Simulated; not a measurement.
# OsHg, r2SCAN: a self-consistent calculation at fixed positions

Program: an electronic-structure code (development build), plane waves with its own PAW datasets. The cell is a known structure type with other elements put in, at an estimated volume. It was generated, and needn't be a real material.

## Input

Lengths are in Å, energies in eV and positions fractional. Keys for the starting density, mixing and convergence are left out.

```yaml
crystal:
  lattice:
    - [3.43524413, 0.0, 0.0]
    - [0.0, 3.43524413, 0.0]
    - [0.0, 0.0, 3.43524413]
  atoms:
    - { symbol: Os, position: [0.5, 0.5, 0.5] }
    - { symbol: Hg, position: [0.0, 0.0, 0.0] }
kpoints:
  mp_grid: { grid: [5, 5, 5], shift: [0.5, 0.5, 0.5] }
magnetization:
  spin_polarized: false
scf:
  occupations: { method: cold, width: 0.0815 }
  lower_state_search: "off"
hamiltonian:
  pseudopotentials: { kind: paw }
  xc: r2scan
basis:
  ecutwfc: 500
```

## Result

- Free energy: -25222.1291 eV per cell, -12611.0646 eV per atom (its zero depends on the PAW datasets)
- Energy extrapolated to zero smearing: -25222.1256 eV per cell
- Valence electrons: 36
- k-points at the start of the run: 10
- Spin: not polarised

Electrons near each atom are the smooth valence density's integral over a sphere (radii in Å: Os 1.40, Hg 1.40). The spheres may overlap, only waves up to 11 Å⁻¹ are summed, and the values aren't ionic charges.

| Atom | Electrons |
|---|---|
| Os 1 | 14.37 |
| Hg 2 | 18.60 |

Long-wave Fourier components of the smooth valence density, as its integral over the cell times exp(-iG·r), in electrons:

| h k l | d, Å | Re | Im |
|---|---|---|---|
| 0 0 1 | 3.435 | 3.56 | 0.00 |
| 0 1 0 | 3.435 | 3.56 | 0.00 |
| 1 0 0 | 3.435 | 3.56 | 0.00 |
| 0 1 1 | 2.429 | 17.1 | 0.00 |
| 0 1 -1 | 2.429 | 17.1 | 0.00 |
| 1 0 1 | 2.429 | 17.1 | 0.00 |
| 1 0 -1 | 2.429 | 17.1 | 0.00 |
| 1 1 0 | 2.429 | 17.1 | 0.00 |
| 1 -1 0 | 2.429 | 17.1 | 0.00 |
| 1 1 1 | 1.983 | 2.62 | 0.00 |
| 1 1 -1 | 1.983 | 2.62 | 0.00 |
| 1 -1 1 | 1.983 | 2.62 | 0.00 |
| 1 -1 -1 | 1.983 | 2.62 | 0.00 |
| 0 0 2 | 1.718 | 9.69 | 0.00 |

This state isn't known to be the ground state.
